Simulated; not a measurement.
# Rh6P6Ca3, a composed functional: a self-consistent calculation at fixed positions

Program: an electronic-structure code (development build), plane waves with its own PAW datasets. The cell is a known structure type with other elements put in, then strained and with its atoms displaced. It was generated, and needn't be a real material.

## Input

Lengths are in Å, energies in eV and positions fractional. Keys for the starting density, mixing and convergence are left out.

```yaml
crystal:
  lattice:
    - [6.402803, 0.022158, -0.012889]
    - [-3.182212, 5.585259, -0.002554]
    - [-0.01371, -0.011053, 6.752651]
  atoms:
    - { symbol: Rh, position: [0.178318, 0.999837, 0.164161] }
    - { symbol: Rh, position: [0.003255, 0.124858, 0.837768] }
    - { symbol: Rh, position: [0.866314, 0.850993, 0.519378] }
    - { symbol: Rh, position: [0.53339, 0.99235, 0.673032] }
    - { symbol: Rh, position: [0.994431, 0.505675, 0.322633] }
    - { symbol: Rh, position: [0.481849, 0.505958, 0.012028] }
    - { symbol: P, position: [0.219546, 0.913186, 0.457836] }
    - { symbol: P, position: [0.104055, 0.337723, 0.117795] }
    - { symbol: P, position: [0.679228, 0.783897, 0.790026] }
    - { symbol: P, position: [0.877911, 0.224535, 0.541006] }
    - { symbol: P, position: [0.3241, 0.10546, 0.867958] }
    - { symbol: P, position: [0.750033, 0.666354, 0.20008] }
    - { symbol: Ca, position: [0.585848, 0.024439, 0.164798] }
    - { symbol: Ca, position: [0.986375, 0.6108, 0.830712] }
    - { symbol: Ca, position: [0.391186, 0.371513, 0.472954] }
kpoints:
  mp_grid: { grid: [3, 3, 3], shift: [0.5, 0.5, 0.0] }
magnetization:
  spin_polarized: false
scf:
  occupations: { method: fermi_dirac }
  lower_state_search: "off"
hamiltonian:
  pseudopotentials: { kind: paw }
  xc: { exchange: slater, correlation: lyp }
basis:
  ecutwfc: 420
```

## Result

- Free energy: -46892.4163 eV per cell, -3126.1611 eV per atom (its zero depends on the PAW datasets)
- Energy extrapolated to zero smearing: -46892.3816 eV per cell
- Valence electrons: 162
- k-points at the start of the run: 14
- Spin: not polarised

Electrons near each atom are the smooth valence density's integral over a sphere (radii in Å: Rh 1.40, P 1.39, Ca 1.40). The spheres may overlap, only waves up to 11 Å⁻¹ are summed, and the values aren't ionic charges.

| Atom | Electrons |
|---|---|
| Rh 1 | 16.93 |
| Rh 2 | 17.05 |
| Rh 3 | 16.99 |
| Rh 4 | 16.97 |
| Rh 5 | 16.83 |
| Rh 6 | 17.06 |
| P 7 | 5.60 |
| P 8 | 5.55 |
| P 9 | 5.97 |
| P 10 | 5.39 |
| P 11 | 5.54 |
| P 12 | 5.55 |
| Ca 13 | 8.69 |
| Ca 14 | 8.62 |
| Ca 15 | 8.64 |

Long-wave Fourier components of the smooth valence density, as its integral over the cell times exp(-iG·r), in electrons:

| h k l | d, Å | Re | Im |
|---|---|---|---|
| 0 0 1 | 6.753 | 2.36 | -0.66 |
| 0 1 0 | 5.596 | 19.0 | 1.04 |
| 1 0 0 | 5.574 | 14.5 | -0.57 |
| 1 -1 0 | 5.541 | 15.8 | -3.21 |
| 0 1 -1 | 4.316 | -7.79 | -25.7 |
| 1 0 -1 | 4.309 | 3.74 | -7.30 |
| 0 1 1 | 4.302 | -5.53 | 7.63 |
| 1 0 1 | 4.288 | -20.2 | -19.3 |
| 1 -1 -1 | 4.287 | 27.2 | -3.26 |
| 1 -1 1 | 4.280 | -3.89 | 5.47 |
| 0 0 2 | 3.376 | -1.99 | -3.20 |
| 1 1 0 | 3.233 | -14.2 | 2.57 |
| 1 -2 0 | 3.214 | -12.3 | -0.86 |
| 2 -1 0 | 3.201 | -12.9 | -9.71 |

This state isn't known to be the ground state.
